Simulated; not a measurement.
# Se8Cr5Sn, a composed functional: a self-consistent calculation at fixed positions

Program: an electronic-structure code (development build), plane waves with its own PAW datasets. The cell is a known structure type with other elements put in, at an estimated volume. It was generated, and needn't be a real material.

## Input

Lengths are in Å, energies in eV and positions fractional. Keys for the starting density, mixing and convergence are left out.

```yaml
crystal:
  lattice:
    - [0.0, 3.636122, 0.0]
    - [9.458549, -1.818061, 0.0]
    - [2.295515, 0.0, -8.74999]
  atoms:
    - { symbol: Se, position: [0.9262, 0.8524, 0.6613] }
    - { symbol: Se, position: [0.0738, 0.1476, 0.3387] }
    - { symbol: Cr, position: [0.7954, 0.5908, 0.8336] }
    - { symbol: Cr, position: [0.2046, 0.4092, 0.1664] }
    - { symbol: Se, position: [0.6681, 0.3362, 0.007] }
    - { symbol: Se, position: [0.3319, 0.6638, 0.993] }
    - { symbol: Cr, position: [0.1571, 0.3142, 0.5181] }
    - { symbol: Cr, position: [0.8429, 0.6858, 0.4819] }
    - { symbol: Se, position: [0.585, 0.17, 0.6789] }
    - { symbol: Se, position: [0.415, 0.83, 0.3211] }
    - { symbol: Se, position: [0.2604, 0.5208, 0.6575] }
    - { symbol: Se, position: [0.7396, 0.4792, 0.3425] }
    - { symbol: Cr, position: [0.5, 0.0, 0.5] }
    - { symbol: Sn, position: [0.0, 0.0, 0.0] }
kpoints:
  mp_grid: { grid: [5, 2, 2], shift: [0.0, 0.0, 0.5] }
magnetization:
  spin_polarized: false
scf:
  occupations: { method: cold, width: 0.1331 }
  lower_state_search: "off"
hamiltonian:
  pseudopotentials: { kind: paw }
  xc: { exchange: r2scan, correlation: pbe }
basis:
  ecutwfc: 500
```

## Result

- Free energy: -66771.0197 eV per cell, -4769.3585 eV per atom (its zero depends on the PAW datasets)
- Energy extrapolated to zero smearing: -66771.0221 eV per cell
- Valence electrons: 212
- k-points at the start of the run: 10
- Spin: not polarised

Electrons near each atom are the smooth valence density's integral over a sphere (radii in Å: Se 1.40, Cr 1.40, Sn 1.40). The spheres may overlap, only waves up to 11 Å⁻¹ are summed, and the values aren't ionic charges.

| Atom | Electrons |
|---|---|
| Se 1 | 15.13 |
| Se 2 | 15.13 |
| Cr 3 | 13.24 |
| Cr 4 | 13.24 |
| Se 5 | 15.06 |
| Se 6 | 15.06 |
| Cr 7 | 13.24 |
| Cr 8 | 13.24 |
| Se 9 | 15.07 |
| Se 10 | 15.07 |
| Se 11 | 15.12 |
| Se 12 | 15.12 |
| Cr 13 | 13.29 |
| Sn 14 | 11.78 |

Long-wave Fourier components of the smooth valence density, as its integral over the cell times exp(-iG·r), in electrons:

| h k l | d, Å | Re | Im |
|---|---|---|---|
| 0 1 0 | 9.149 | -19.5 | 0.00 |
| 0 0 1 | 8.750 | -28.8 | 0.00 |
| 0 1 1 | 7.319 | -26.5 | 0.00 |
| 0 1 -1 | 5.648 | -5.77 | 0.00 |
| 0 2 0 | 4.574 | 7.10 | 0.00 |
| 0 2 1 | 4.556 | 24.6 | 0.00 |
| 0 1 2 | 4.406 | -8.82 | 0.00 |
| 0 0 2 | 4.375 | 20.1 | 0.00 |
| 0 2 -1 | 3.688 | -17.0 | 0.00 |
| 0 2 2 | 3.659 | 12.8 | 0.00 |
| 0 1 -2 | 3.607 | 15.9 | 0.00 |
| 1 0 0 | 3.566 | 3.17 | 0.00 |
| 1 -1 0 | 3.566 | 3.17 | 0.00 |
| 1 0 1 | 3.361 | -16.4 | 0.00 |

This state isn't known to be the ground state.
